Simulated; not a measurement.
# OCH2, r2SCAN: a self-consistent calculation at fixed positions

Program: an electronic-structure code (development build), plane waves with its own PAW datasets. The system is an isolated atom, molecule or cluster in a periodic box.

## Input

Lengths are in Å, energies in eV and positions fractional. Keys for the starting density, mixing and convergence are left out.

```yaml
crystal:
  lattice:
    - [13.551217, 0.0, 0.0]
    - [0.0, 13.535147, 0.0]
    - [0.0, 0.0, 13.297312]
  atoms:
    - { symbol: O, position: [0.559156143, 0.463019035, 0.449261505] }
    - { symbol: C, position: [0.498966554, 0.488781891, 0.519501939] }
    - { symbol: H, position: [0.440843857, 0.441367236, 0.5401929] }
    - { symbol: H, position: [0.506646437, 0.558632764, 0.550738495] }
kpoints:
  mp_grid: { grid: [1, 1, 1], shift: [0.0, 0.0, 0.0] }
magnetization:
  spin_polarized: false
scf:
  occupations: { method: fixed }
  lower_state_search: "off"
hamiltonian:
  pseudopotentials: { kind: paw }
  xc: r2scan
basis:
  ecutwfc: 500
```

## Result

- Free energy: -850.2861 eV per cell, -212.5715 eV per atom (its zero depends on the PAW datasets)
- Valence electrons: 12
- k-points at the start of the run: 1
- Spin: not polarised

Electrons near each atom are the smooth valence density's integral over a sphere (radii in Å: O 0.95, C 1.06, H 0.66). The spheres may overlap, only waves up to 11 Å⁻¹ are summed, and the values aren't ionic charges.

| Atom | Electrons |
|---|---|
| O 1 | 5.79 |
| C 2 | 4.82 |
| H 3 | 0.93 |
| H 4 | 0.95 |

Long-wave Fourier components of the smooth valence density, as its integral over the cell times exp(-iG·r), in electrons:

| h k l | d, Å | Re | Im |
|---|---|---|---|
| 1 0 0 | 13.551 | -11.2 | 1.96 |
| 0 1 0 | 13.535 | -11.4 | -1.70 |
| 0 0 1 | 13.297 | -11.3 | -1.00 |
| 1 1 0 | 9.576 | 11.1 | -0.33 |
| 1 -1 0 | 9.576 | 10.3 | -3.42 |
| 1 0 1 | 9.491 | 11.4 | -0.95 |
| 1 0 -1 | 9.491 | 9.82 | -2.68 |
| 0 1 1 | 9.486 | 10.3 | 2.56 |
| 0 1 -1 | 9.486 | 11.2 | 0.63 |
| 1 1 1 | 7.771 | -10.8 | -0.74 |
| 1 1 -1 | 7.771 | -10.1 | 1.31 |
| 1 -1 1 | 7.771 | -10.9 | 2.55 |
| 1 -1 -1 | 7.771 | -8.62 | 3.84 |
| 2 0 0 | 6.776 | 9.21 | -3.44 |

This state isn't known to be the ground state.
